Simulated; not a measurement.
# In2Se3Ag2, HSE06: a self-consistent calculation at fixed positions

Program: an electronic-structure code (development build), plane waves with its own PAW datasets. The cell is a crystal's, with a point defect. It was generated, and needn't be a real material.

## Input

Lengths are in Å, energies in eV and positions fractional. Keys for the starting density, mixing and convergence are left out.

```yaml
crystal:
  lattice:
    - [0.010577, 6.419013, 0.121556]
    - [6.16451, 0.010577, -0.219032]
    - [3.301474, 3.096071, -5.962265]
  atoms:
    - { symbol: In, position: [0.485875, 0.490133, 0.009794] }
    - { symbol: In, position: [0.267865, 0.771831, 0.505471] }
    - { symbol: Se, position: [0.403451, 0.352739, 0.739847] }
    - { symbol: Se, position: [0.63167, 0.137956, 0.23041] }
    - { symbol: Se, position: [0.133646, 0.663609, 0.254211] }
    - { symbol: Ag, position: [0.005259, 0.956428, 0.022937] }
    - { symbol: Ag, position: [0.744777, 0.226568, 0.492026] }
kpoints:
  mp_grid: { grid: [2, 2, 2], shift: [0, 0, 0] }
magnetization:
  spin_polarized: false
scf:
  occupations: { method: fermi_dirac }
hamiltonian:
  pseudopotentials: { kind: paw }
  xc: hse06
basis:
  ecutwfc: 420
```

## Result

The hybrid ran on the mesh above. Its free energy and density were then corrected to a 3×4×3 mesh, by adding the change that a PBE run showed between the two meshes.

- Free energy: -42802.8074 eV per cell, -6114.6868 eV per atom (its zero depends on the PAW datasets)
- Valence electrons: 112
- k-points at the start of the run: 8
- Spin: not polarised

Electrons near each atom are the smooth valence density's integral over a sphere (radii in Å: In 1.40, Se 1.40, Ag 1.40). The spheres may overlap, only waves up to 11 Å⁻¹ are summed, and the values aren't ionic charges.

| Atom | Electrons |
|---|---|
| In 1 | 11.33 |
| In 2 | 11.37 |
| Se 3 | 14.99 |
| Se 4 | 15.12 |
| Se 5 | 15.13 |
| Ag 6 | 18.08 |
| Ag 7 | 17.94 |

Long-wave Fourier components of the smooth valence density, as its integral over the cell times exp(-iG·r), in electrons:

| h k l | d, Å | Re | Im |
|---|---|---|---|
| 0 0 1 | 5.899 | 0.23 | -17.7 |
| 1 0 0 | 5.731 | -7.55 | -3.78 |
| 0 1 1 | 5.623 | 15.3 | -3.31 |
| 1 0 1 | 5.545 | 15.8 | -18.7 |
| 0 1 0 | 5.302 | 2.58 | -11.9 |
| 1 1 1 | 4.453 | 13.2 | -3.03 |
| 1 -1 0 | 4.428 | -14.4 | -10.1 |
| 1 -1 -1 | 3.683 | 42.7 | -38.8 |
| 1 1 2 | 3.597 | 42.9 | -34.7 |
| 1 1 0 | 3.512 | 49.3 | 40.2 |
| 0 1 2 | 3.427 | 12.5 | 1.73 |
| 1 -1 1 | 3.415 | 41.8 | 27.4 |
| 1 0 -1 | 3.413 | -1.35 | 6.05 |
| 1 0 2 | 3.296 | 12.4 | 11.7 |

This state isn't known to be the ground state.
